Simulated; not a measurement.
# Lu2, a composed functional: a self-consistent calculation at fixed positions

Program: an electronic-structure code (development build), plane waves with its own PAW datasets. The cell is a known structure type with other elements put in, then strained and with its atoms displaced. It was generated, and needn't be a real material.

## Input

Lengths are in Å, energies in eV and positions fractional. Keys for the starting density, mixing and convergence are left out.

```yaml
crystal:
  lattice:
    - [3.478545, -0.008466, -0.00306]
    - [-1.746605, 3.017076, -0.003094]
    - [-0.004866, -0.008492, 5.520491]
  atoms:
    - { symbol: Lu, position: [0.344898, 0.653672, 0.257768] }
    - { symbol: Lu, position: [0.66372, 0.341512, 0.757555] }
kpoints:
  mp_grid: { grid: [4, 4, 2], shift: [0, 0, 0] }
magnetization:
  spin_polarized: false
scf:
  occupations: { method: fermi_dirac }
hamiltonian:
  pseudopotentials: { kind: paw }
  xc:
    exchange: pbe
    correlation: pbe
    exx: [{ coeff: 0.246, omega: 0.588 }, { coeff: 0.039 }]
basis:
  ecutwfc: 420
```

## Result

The hybrid ran on the mesh above. Its free energy and density were then corrected to a 6×6×3 mesh, by adding the change that a PBE run showed between the two meshes.

- Free energy: -29463.6443 eV per cell, -14731.8221 eV per atom (its zero depends on the PAW datasets)
- Valence electrons: 50
- k-points at the start of the run: 20
- Spin: not polarised

Electrons near each atom are the smooth valence density's integral over a sphere (radii in Å: Lu 1.40). The spheres may overlap, only waves up to 11 Å⁻¹ are summed, and the values aren't ionic charges.

| Atom | Electrons |
|---|---|
| Lu 1 | 22.84 |
| Lu 2 | 22.84 |

Long-wave Fourier components of the smooth valence density, as its integral over the cell times exp(-iG·r), in electrons:

| h k l | d, Å | Re | Im |
|---|---|---|---|
| 0 0 1 | 5.521 | -0.03 | 0.00 |
| 1 -1 0 | 3.019 | -13.7 | 0.58 |
| 0 1 0 | 3.013 | -19.1 | -0.29 |
| 1 0 0 | 3.006 | -18.5 | 0.50 |
| 0 0 2 | 2.760 | -32.4 | 3.13 |
| 1 -1 1 | 2.649 | 28.9 | -2.62 |
| 1 -1 -1 | 2.649 | -29.0 | -0.17 |
| 0 1 -1 | 2.648 | -26.2 | -1.66 |
| 1 0 -1 | 2.644 | 26.6 | 0.56 |
| 0 1 1 | 2.641 | 26.3 | -0.87 |
| 1 0 1 | 2.637 | -26.5 | 2.00 |
| 0 1 -2 | 2.038 | 14.3 | 1.60 |
| 1 -1 2 | 2.037 | 10.2 | -1.42 |
| 1 -1 -2 | 2.037 | 10.4 | 0.56 |

This state isn't known to be the ground state.
